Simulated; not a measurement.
# As4Ga2Zn2, a composed functional: a self-consistent calculation at fixed positions

Program: an electronic-structure code (development build), plane waves with its own PAW datasets. The cell is a known structure type with other elements put in, at an estimated volume. It was generated, and needn't be a real material.

## Input

Lengths are in Å, energies in eV and positions fractional. Keys for the starting density, mixing and convergence are left out.

```yaml
crystal:
  lattice:
    - [0.0, 5.719039, 0.0]
    - [5.719039, 0.0, 0.0]
    - [2.859519, 2.859519, -5.623217]
  atoms:
    - { symbol: As, position: [0.375, 0.389, 0.75] }
    - { symbol: As, position: [0.611, 0.125, 0.25] }
    - { symbol: As, position: [0.875, 0.861, 0.75] }
    - { symbol: As, position: [0.139, 0.625, 0.25] }
    - { symbol: Ga, position: [0.5, 0.5, 0.0] }
    - { symbol: Ga, position: [0.25, 0.75, 0.5] }
    - { symbol: Zn, position: [0.0, 0.0, 0.0] }
    - { symbol: Zn, position: [0.75, 0.25, 0.5] }
kpoints:
  mp_grid: { grid: [2, 2, 2], shift: [0, 0, 0] }
magnetization:
  spin_polarized: false
scf:
  occupations: { method: fermi_dirac }
hamiltonian:
  pseudopotentials: { kind: paw }
  xc:
    exchange: pbe
    correlation: pbe
    exx: [{ coeff: 0.331, omega: 0.895 }, { coeff: 0.04 }]
basis:
  ecutwfc: 420
```

## Result

The hybrid ran on the mesh above. Its free energy and density were then corrected to a 4×4×3 mesh, by adding the change that a PBE run showed between the two meshes.

- Free energy: -33634.7676 eV per cell, -4204.3459 eV per atom (its zero depends on the PAW datasets)
- Valence electrons: 110
- k-points at the start of the run: 4
- Spin: not polarised

Electrons near each atom are the smooth valence density's integral over a sphere (radii in Å: As 1.40, Ga 1.40, Zn 1.40). The spheres may overlap, only waves up to 11 Å⁻¹ are summed, and the values aren't ionic charges.

| Atom | Electrons |
|---|---|
| As 1 | 14.12 |
| As 2 | 14.12 |
| As 3 | 14.12 |
| As 4 | 14.12 |
| Ga 5 | 12.20 |
| Ga 6 | 12.20 |
| Zn 7 | 11.25 |
| Zn 8 | 11.25 |

Long-wave Fourier components of the smooth valence density, as its integral over the cell times exp(-iG·r), in electrons:

| h k l | d, Å | Re | Im |
|---|---|---|---|
| 0 1 0 | 5.098 | -2.38 | 2.38 |
| 1 0 0 | 5.098 | -2.38 | -2.38 |
| 0 1 1 | 5.098 | -2.38 | -2.38 |
| 1 0 1 | 5.098 | -2.38 | 2.38 |
| 1 -1 1 | 3.283 | 36.6 | 42.4 |
| 1 -1 -1 | 3.283 | 36.6 | -42.4 |
| 1 1 0 | 3.283 | 36.6 | 42.4 |
| 1 1 2 | 3.283 | 36.6 | -42.4 |
| 0 1 -1 | 3.135 | 0.65 | 0.65 |
| 1 0 -1 | 3.135 | 0.65 | -0.65 |
| 0 1 2 | 3.135 | 0.65 | -0.65 |
| 1 0 2 | 3.135 | 0.65 | 0.65 |
| 0 2 1 | 2.860 | -4.49 | 0.00 |
| 2 0 1 | 2.860 | -4.49 | 0.00 |

This state isn't known to be the ground state.
